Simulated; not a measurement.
# Fe5Sm, PBE: a self-consistent calculation at fixed positions

Program: an electronic-structure code (development build), plane waves with its own PAW datasets. The cell is a known structure type with other elements put in, then strained and with its atoms displaced. It was generated, and needn't be a real material.

## Input

Lengths are in Å, energies in eV and positions fractional. Keys for the starting density, mixing and convergence are left out.

```yaml
crystal:
  lattice:
    - [2.414561, 4.26569, 0.036908]
    - [-2.502572, 4.316504, 0.078676]
    - [-0.034949, 0.055837, 4.099571]
  atoms:
    - { symbol: Fe, position: [0.254871, 0.416673, 0.949386] }
    - { symbol: Fe, position: [0.631749, 0.735333, 0.02216] }
    - { symbol: Fe, position: [0.509591, 0.513552, 0.504423] }
    - { symbol: Fe, position: [0.558534, 0.975573, 0.483879] }
    - { symbol: Fe, position: [0.045788, 0.516397, 0.50106] }
    - { symbol: Sm, position: [0.031525, 0.020878, 0.972667] }
kpoints:
  mp_grid: { grid: [4, 4, 5], shift: [0.0, 0.5, 0.0] }
magnetization:
  spin_polarized: false
scf:
  occupations: { method: fermi_dirac }
  lower_state_search: "off"
hamiltonian:
  pseudopotentials: { kind: paw }
  xc: pbe
basis:
  ecutwfc: 420
```

## Result

- Free energy: -30640.5459 eV per cell, -5106.7577 eV per atom (its zero depends on the PAW datasets)
- Energy extrapolated to zero smearing: -30640.1002 eV per cell
- Valence electrons: 96
- k-points at the start of the run: 40
- Spin: not polarised

Electrons near each atom are the smooth valence density's integral over a sphere (radii in Å: Fe 1.40, Sm 1.40). The spheres may overlap, only waves up to 11 Å⁻¹ are summed, and the values aren't ionic charges.

| Atom | Electrons |
|---|---|
| Fe 1 | 16.19 |
| Fe 2 | 16.01 |
| Fe 3 | 15.92 |
| Fe 4 | 15.98 |
| Fe 5 | 16.29 |
| Sm 6 | 13.91 |

Long-wave Fourier components of the smooth valence density, as its integral over the cell times exp(-iG·r), in electrons:

| h k l | d, Å | Re | Im |
|---|---|---|---|
| 0 1 0 | 4.303 | -15.0 | 9.77 |
| 1 1 0 | 4.289 | -16.7 | 4.18 |
| 1 0 0 | 4.228 | -11.3 | -3.96 |
| 0 0 1 | 4.098 | -2.92 | 3.34 |
| 0 1 1 | 3.010 | 13.3 | -2.20 |
| 1 1 1 | 3.003 | 2.07 | -4.58 |
| 1 0 -1 | 2.944 | 5.79 | -8.88 |
| 1 0 1 | 2.941 | 16.6 | -2.45 |
| 0 1 -1 | 2.927 | 5.60 | 3.87 |
| 1 1 -1 | 2.924 | 9.08 | -8.69 |
| 1 2 0 | 2.494 | 11.8 | -16.4 |
| 1 -1 0 | 2.458 | 11.5 | 21.3 |
| 2 1 0 | 2.450 | 15.6 | 3.95 |
| 1 2 1 | 2.161 | 30.3 | -7.59 |

This state isn't known to be the ground state.
